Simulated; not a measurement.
# Cu2F5, r2SCAN with spin-orbit coupling: a self-consistent calculation at fixed positions

Program: an electronic-structure code (development build), plane waves with its own PAW datasets. The cell is a known structure type with other elements put in, then strained and with its atoms displaced. It was generated, and needn't be a real material.

## Input

Lengths are in Å, energies in eV and positions fractional. Keys for the starting density, mixing and convergence are left out.

```yaml
crystal:
  lattice:
    - [5.31626, 0.07708, -0.004154]
    - [0.100197, 4.699036, -0.051662]
    - [-0.56094, -1.098415, 3.331839]
  atoms:
    - { symbol: Cu, position: [0.979803, 0.00025, 0.988545], spin: 1, spin_axis: [-0.15789, -0.30917, 0.93781] }
    - { symbol: F, position: [0.127173, 0.296617, 0.828469] }
    - { symbol: F, position: [0.849604, 0.719389, 0.196339] }
    - { symbol: F, position: [0.503077, 0.526076, 0.493848] }
    - { symbol: F, position: [0.678724, 0.127586, 0.861887] }
    - { symbol: F, position: [0.310883, 0.870284, 0.136364] }
    - { symbol: Cu, position: [0.526272, 0.538771, 0.012827], spin: -1, spin_axis: [-0.15789, -0.30917, 0.93781] }
kpoints:
  mp_grid: { grid: [4, 4, 5], shift: [0.0, 0.5, 0.5] }
magnetization:
  noncollinear: true
  spin_orbit: true
scf:
  occupations: { method: fermi_dirac }
hamiltonian:
  pseudopotentials: { kind: paw_fr }
  xc: r2scan
basis:
  ecutwfc: 500
```

## Result

- Free energy: -17304.3299 eV per cell, -2472.0471 eV per atom (its zero depends on the PAW datasets)
- Energy extrapolated to zero smearing: -17304.3052 eV per cell
- Valence electrons: 73
- k-points at the start of the run: 80
- Spin: spinor wavefunctions
- Total spin moment of the cell: about (0.2, 0.3, -0.9) μB

Electrons near each atom are the smooth valence density's integral over a sphere (radii in Å: Cu 1.40, F 0.96). The spheres may overlap, only waves up to 11 Å⁻¹ are summed, and the values aren't ionic charges. The spin moments are the program's own, under a smooth weight round each atom that overlaps its neighbours', so an atom can show some of a neighbour's spin and they needn't add up to the total.

| Atom | Electrons | Spin moment (x, y, z), μB |
|---|---|---|
| Cu 1 | 19.29 | -0.07, -0.14, 0.44 |
| F 2 | 6.65 | 0.00, 0.00, -0.01 |
| F 3 | 6.73 | 0.02, 0.03, -0.10 |
| F 4 | 6.83 | 0.05, 0.09, -0.28 |
| F 5 | 6.78 | 0.00, 0.00, -0.01 |
| F 6 | 6.72 | 0.02, 0.04, -0.10 |
| Cu 7 | 19.57 | 0.18, 0.35, -1.05 |

Long-wave Fourier components of the smooth valence density, as its integral over the cell times exp(-iG·r), in electrons:

| h k l | d, Å | Re | Im |
|---|---|---|---|
| 1 0 0 | 5.245 | -3.25 | 5.42 |
| 0 1 0 | 4.448 | 0.05 | 5.07 |
| 1 -1 0 | 3.423 | 31.4 | 4.53 |
| 1 1 0 | 3.363 | 28.2 | -5.19 |
| 0 0 1 | 3.319 | 35.9 | -0.66 |
| 0 1 -1 | 3.198 | -6.45 | -0.18 |
| 1 0 -1 | 3.033 | 5.61 | 1.06 |
| 1 1 -1 | 2.920 | 24.1 | -3.08 |
| 2 0 0 | 2.622 | 22.2 | -1.84 |
| 1 0 1 | 2.621 | 5.33 | 5.64 |
| 1 -1 1 | 2.574 | 7.75 | 1.22 |
| 0 1 1 | 2.326 | 21.6 | 3.53 |
| 2 -1 0 | 2.277 | 4.70 | 5.50 |
| 2 1 0 | 2.241 | -19.8 | 9.23 |

This state isn't known to be the ground state.
